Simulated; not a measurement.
# Co2Mn4S8, r2SCAN: a self-consistent calculation at fixed positions

Program: an electronic-structure code (development build), plane waves with its own PAW datasets. The cell is a known structure type with other elements put in, at an estimated volume. It was generated, and needn't be a real material.

## Input

Lengths are in Å, energies in eV and positions fractional. Keys for the starting density, mixing and convergence are left out.

```yaml
crystal:
  lattice:
    - [0.0, 4.71699151, 4.71699151]
    - [4.71699151, 0.0, 4.71699151]
    - [4.71699151, 4.71699151, 0.0]
  atoms:
    - { symbol: Co, position: [0.125, 0.125, 0.125] }
    - { symbol: Co, position: [0.875, 0.875, 0.875] }
    - { symbol: Mn, position: [0.5, 0.5, 0.5] }
    - { symbol: Mn, position: [0.0, 0.5, 0.5] }
    - { symbol: Mn, position: [0.5, 0.5, 0.0] }
    - { symbol: Mn, position: [0.5, 0.0, 0.5] }
    - { symbol: S, position: [0.2638, 0.2638, 0.2638] }
    - { symbol: S, position: [0.2914, 0.7362, 0.7362] }
    - { symbol: S, position: [0.2638, 0.2638, 0.7086] }
    - { symbol: S, position: [0.7362, 0.2914, 0.7362] }
    - { symbol: S, position: [0.7086, 0.2638, 0.2638] }
    - { symbol: S, position: [0.7362, 0.7362, 0.7362] }
    - { symbol: S, position: [0.2638, 0.7086, 0.2638] }
    - { symbol: S, position: [0.7362, 0.7362, 0.2914] }
kpoints:
  mp_grid: { grid: [4, 4, 4], shift: [0.0, 0.0, 0.0] }
magnetization:
  spin_polarized: false
scf:
  occupations: { method: fermi_dirac, width: 0.1117 }
  lower_state_search: "off"
hamiltonian:
  pseudopotentials: { kind: paw }
  xc: r2scan
basis:
  ecutwfc: 500
```

## Result

- Free energy: -33128.9282 eV per cell, -2366.3520 eV per atom (its zero depends on the PAW datasets)
- Energy extrapolated to zero smearing: -33128.5183 eV per cell
- Valence electrons: 142
- k-points at the start of the run: 8
- Spin: not polarised

Electrons near each atom are the smooth valence density's integral over a sphere (radii in Å: Co 1.39, Mn 1.40, S 1.32). The spheres may overlap, only waves up to 11 Å⁻¹ are summed, and the values aren't ionic charges.

| Atom | Electrons |
|---|---|
| Co 1 | 16.74 |
| Co 2 | 16.74 |
| Mn 3 | 15.40 |
| Mn 4 | 15.40 |
| Mn 5 | 15.40 |
| Mn 6 | 15.40 |
| S 7 | 5.64 |
| S 8 | 5.64 |
| S 9 | 5.64 |
| S 10 | 5.64 |
| S 11 | 5.64 |
| S 12 | 5.64 |
| S 13 | 5.64 |
| S 14 | 5.64 |

Long-wave Fourier components of the smooth valence density, as its integral over the cell times exp(-iG·r), in electrons:

| h k l | d, Å | Re | Im |
|---|---|---|---|
| 0 0 1 | 5.447 | -9.58 | 0.00 |
| 0 1 0 | 5.447 | -9.58 | 0.00 |
| 1 0 0 | 5.447 | -9.58 | 0.00 |
| 1 1 1 | 5.447 | 9.58 | 0.00 |
| 1 2 1 | 3.335 | -27.0 | 0.00 |
| 2 1 1 | 3.335 | -27.0 | 0.00 |
| 0 1 -1 | 3.335 | 27.0 | 0.00 |
| 1 0 -1 | 3.335 | 27.0 | 0.00 |
| 1 1 2 | 3.335 | -27.0 | 0.00 |
| 1 -1 0 | 3.335 | 27.0 | 0.00 |
| 0 1 2 | 2.845 | -36.6 | 0.00 |
| 0 2 1 | 2.845 | -36.6 | 0.00 |
| 1 0 2 | 2.845 | -36.6 | 0.00 |
| 1 2 2 | 2.845 | -36.6 | 0.00 |

This state isn't known to be the ground state.
